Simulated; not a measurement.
# S2Os, PBE0: a self-consistent calculation at fixed positions

Program: an electronic-structure code (development build), plane waves with its own PAW datasets. The cell is a known structure type with other elements put in, then strained and with its atoms displaced. It was generated, and needn't be a real material.

## Input

Lengths are in Å, energies in eV and positions fractional. Keys for the starting density, mixing and convergence are left out.

```yaml
crystal:
  lattice:
    - [3.191695, -0.065925, 0.010986]
    - [1.653204, -2.803536, -0.005444]
    - [-0.048946, -0.056007, -14.39839]
  atoms:
    - { symbol: S, position: [0.202376, 0.569649, 0.602742] }
    - { symbol: S, position: [0.269419, 0.455353, 0.394788] }
    - { symbol: Os, position: [0.94938, 0.132262, 0.504049], spin: 2.0 }
kpoints:
  mp_grid: { grid: [7, 6, 2], shift: [0, 0, 0] }
magnetization:
  spin_polarized: true
scf:
  occupations: { method: fermi_dirac }
hamiltonian:
  pseudopotentials: { kind: paw }
  xc: pbe0
basis:
  ecutwfc: 420
```

## Result

- Free energy: -13187.7684 eV per cell, -4395.9228 eV per atom (its zero depends on the PAW datasets)
- Energy extrapolated to zero smearing: -13187.7647 eV per cell
- Valence electrons: 28
- k-points at the start of the run: 44
- Spin: collinear
- Total spin moment of the cell: about 1.6 μB

Electrons near each atom are the smooth valence density's integral over a sphere (radii in Å: S 1.32, Os 1.40). The spheres may overlap, only waves up to 11 Å⁻¹ are summed, and the values aren't ionic charges. The spin moments are the program's own, from other spheres that don't overlap.

| Atom | Electrons | Spin moment, μB |
|---|---|---|
| S 1 | 5.70 | 0.06 |
| S 2 | 5.42 | 0.18 |
| Os 3 | 15.20 | 0.83 |

Long-wave Fourier components of the smooth valence density, as the integral over the cell of the density times exp(-iG·r), in electrons:

| h k l | d, Å | Re | Im |
|---|---|---|---|
| 0 0 1 | 14.398 | -24.7 | 0.32 |
| 0 0 2 | 7.199 | 16.9 | -0.68 |
| 0 0 3 | 4.799 | -9.28 | 1.04 |
| 0 0 4 | 3.599 | 4.88 | -1.27 |
| 0 0 5 | 2.880 | -3.92 | 1.32 |
| 1 1 0 | 2.815 | 7.34 | 0.45 |
| 0 1 0 | 2.769 | 1.42 | -5.79 |
| 1 1 -1 | 2.764 | -7.31 | -0.05 |
| 1 1 1 | 2.761 | -7.05 | 1.14 |
| 0 1 1 | 2.723 | -3.05 | 5.94 |
| 1 0 0 | 2.716 | 8.10 | -1.67 |
| 0 1 -1 | 2.715 | -1.53 | 5.50 |
| 1 0 -1 | 2.674 | -7.73 | 0.01 |
| 1 0 1 | 2.664 | -7.96 | 1.45 |

This state isn't known to be the ground state.
